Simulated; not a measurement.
# Ba2Cu3Br2O4, PBE: a self-consistent calculation at fixed positions

Program: an electronic-structure code (development build), plane waves with its own PAW datasets. The cell is strained, with displaced atoms. It was generated, and needn't be a real material.

## Input

Lengths are in Å, energies in eV and positions fractional. Keys for the starting density, mixing and convergence are left out.

```yaml
crystal:
  lattice:
    - [-0.018997, 5.564833, 0.005087]
    - [5.553981, -0.018997, -0.002054]
    - [2.770191, 2.766234, -7.411436]
  atoms:
    - { symbol: Ba, position: [0.359962, 0.388078, 0.273083] }
    - { symbol: Ba, position: [0.642873, 0.669048, 0.723988] }
    - { symbol: Cu, position: [0.504712, 0.011936, 0.994233] }
    - { symbol: Cu, position: [0.023614, 0.517683, 0.989601] }
    - { symbol: Cu, position: [0.998967, 0.983178, 0.990316] }
    - { symbol: Br, position: [0.740352, 0.251644, 0.520707] }
    - { symbol: Br, position: [0.238631, 0.720999, 0.513646] }
    - { symbol: O, position: [0.244925, 0.238142, 0.006162] }
    - { symbol: O, position: [0.245492, 0.762761, 0.978674] }
    - { symbol: O, position: [0.74739, 0.755745, 0.000307] }
    - { symbol: O, position: [0.768394, 0.272977, 0.986925] }
kpoints:
  mp_grid: { grid: [4, 4, 3], shift: [0.0, 0.5, 0.5] }
magnetization:
  spin_polarized: false
scf:
  occupations: { method: fermi_dirac }
  lower_state_search: "off"
hamiltonian:
  pseudopotentials: { kind: paw }
  xc: pbe
basis:
  ecutwfc: 420
```

## Result

- Free energy: -39616.0185 eV per cell, -3601.4562 eV per atom (its zero depends on the PAW datasets)
- Energy extrapolated to zero smearing: -39615.9614 eV per cell
- Valence electrons: 115
- k-points at the start of the run: 24
- Spin: not polarised

Electrons near each atom are the smooth valence density's integral over a sphere (radii in Å: Ba 1.40, Cu 1.40, Br 1.40, O 0.95). The spheres may overlap, only waves up to 11 Å⁻¹ are summed, and the values aren't ionic charges.

| Atom | Electrons |
|---|---|
| Ba 1 | 7.34 |
| Ba 2 | 7.37 |
| Cu 3 | 18.88 |
| Cu 4 | 19.23 |
| Cu 5 | 19.22 |
| Br 6 | 6.15 |
| Br 7 | 6.14 |
| O 8 | 5.61 |
| O 9 | 5.72 |
| O 10 | 5.67 |
| O 11 | 5.59 |

Long-wave Fourier components of the smooth valence density, as its integral over the cell times exp(-iG·r), in electrons:

| h k l | d, Å | Re | Im |
|---|---|---|---|
| 0 0 1 | 7.413 | 62.4 | 5.28 |
| 1 0 0 | 5.213 | 9.44 | -1.82 |
| 1 0 1 | 5.207 | 8.73 | -0.31 |
| 0 1 1 | 5.202 | 9.17 | 4.33 |
| 0 1 0 | 5.200 | 7.99 | 3.84 |
| 1 -1 0 | 3.945 | -14.5 | -0.42 |
| 1 1 1 | 3.918 | -14.4 | 3.97 |
| 0 0 2 | 3.707 | 65.2 | 4.90 |
| 1 0 -1 | 3.699 | 24.3 | -3.29 |
| 0 1 2 | 3.693 | 21.3 | 1.94 |
| 1 0 2 | 3.692 | 24.7 | 1.28 |
| 0 1 -1 | 3.691 | 25.0 | 0.36 |
| 1 -1 -1 | 3.485 | -9.53 | 0.03 |
| 1 -1 1 | 3.480 | -9.12 | -5.31 |

This state isn't known to be the ground state.
